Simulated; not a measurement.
# Bi4Te4S2, r2SCAN: a self-consistent calculation at fixed positions

Program: an electronic-structure code (development build), plane waves with its own PAW datasets. The cell is disordered. It was generated, and needn't be a real material.

## Input

Lengths are in Å, energies in eV and positions fractional. Keys for the starting density, mixing and convergence are left out.

```yaml
crystal:
  lattice:
    - [7.373859, -0.118994, 0.527]
    - [-1.102874, 6.175125, 0.536781]
    - [0.133319, -0.594795, 7.550803]
  atoms:
    - { symbol: Bi, position: [0.856199, 0.123864, 0.798663] }
    - { symbol: Bi, position: [0.019866, 0.666833, 0.69111] }
    - { symbol: Bi, position: [0.545724, 0.602052, 0.354372] }
    - { symbol: Bi, position: [0.050164, 0.602056, 0.241566] }
    - { symbol: Te, position: [0.216825, 0.138153, 0.25515] }
    - { symbol: Te, position: [0.721942, 0.140776, 0.275172] }
    - { symbol: Te, position: [0.403128, 0.124484, 0.628268] }
    - { symbol: Te, position: [0.443558, 0.849351, 0.98747] }
    - { symbol: S, position: [0.228955, 0.39248, 0.910984] }
    - { symbol: S, position: [0.616729, 0.474453, 0.853388] }
kpoints:
  mp_grid: { grid: [3, 3, 3], shift: [0.5, 0.0, 0.5] }
magnetization:
  spin_polarized: false
scf:
  occupations: { method: fermi_dirac }
  lower_state_search: "off"
hamiltonian:
  pseudopotentials: { kind: paw }
  xc: r2scan
basis:
  ecutwfc: 500
```

## Result

- Free energy: -79430.8763 eV per cell, -7943.0876 eV per atom (its zero depends on the PAW datasets)
- Energy extrapolated to zero smearing: -79430.7433 eV per cell
- Valence electrons: 136
- k-points at the start of the run: 14
- Spin: not polarised

Electrons near each atom are the smooth valence density's integral over a sphere (radii in Å: Bi 1.40, Te 1.40, S 1.32). The spheres may overlap, only waves up to 11 Å⁻¹ are summed, and the values aren't ionic charges.

| Atom | Electrons |
|---|---|
| Bi 1 | 12.59 |
| Bi 2 | 12.62 |
| Bi 3 | 12.57 |
| Bi 4 | 12.62 |
| Te 5 | 13.89 |
| Te 6 | 13.90 |
| Te 7 | 13.87 |
| Te 8 | 13.88 |
| S 9 | 5.02 |
| S 10 | 5.01 |

Long-wave Fourier components of the smooth valence density, as the integral over the cell of the density times exp(-iG·r), in electrons:

| h k l | d, Å | Re | Im |
|---|---|---|---|
| 0 0 1 | 7.543 | 1.15 | -8.92 |
| 1 0 0 | 7.236 | -6.91 | -6.37 |
| 0 1 0 | 6.186 | 9.28 | -6.62 |
| 1 0 1 | 5.481 | -3.52 | 2.24 |
| 1 -1 0 | 5.203 | -16.3 | -2.49 |
| 1 0 -1 | 4.996 | 2.02 | -5.65 |
| 0 1 1 | 4.836 | 2.38 | 10.1 |
| 0 1 -1 | 4.733 | 4.80 | 1.60 |
| 1 -1 1 | 4.382 | -2.29 | 14.7 |
| 1 1 0 | 4.322 | -7.39 | 2.02 |
| 1 -1 -1 | 4.190 | -14.4 | 22.8 |
| 1 1 1 | 3.870 | -4.67 | -10.8 |
| 0 0 2 | 3.772 | -37.5 | 8.69 |
| 1 1 -1 | 3.641 | 11.8 | -8.84 |

This state isn't known to be the ground state.
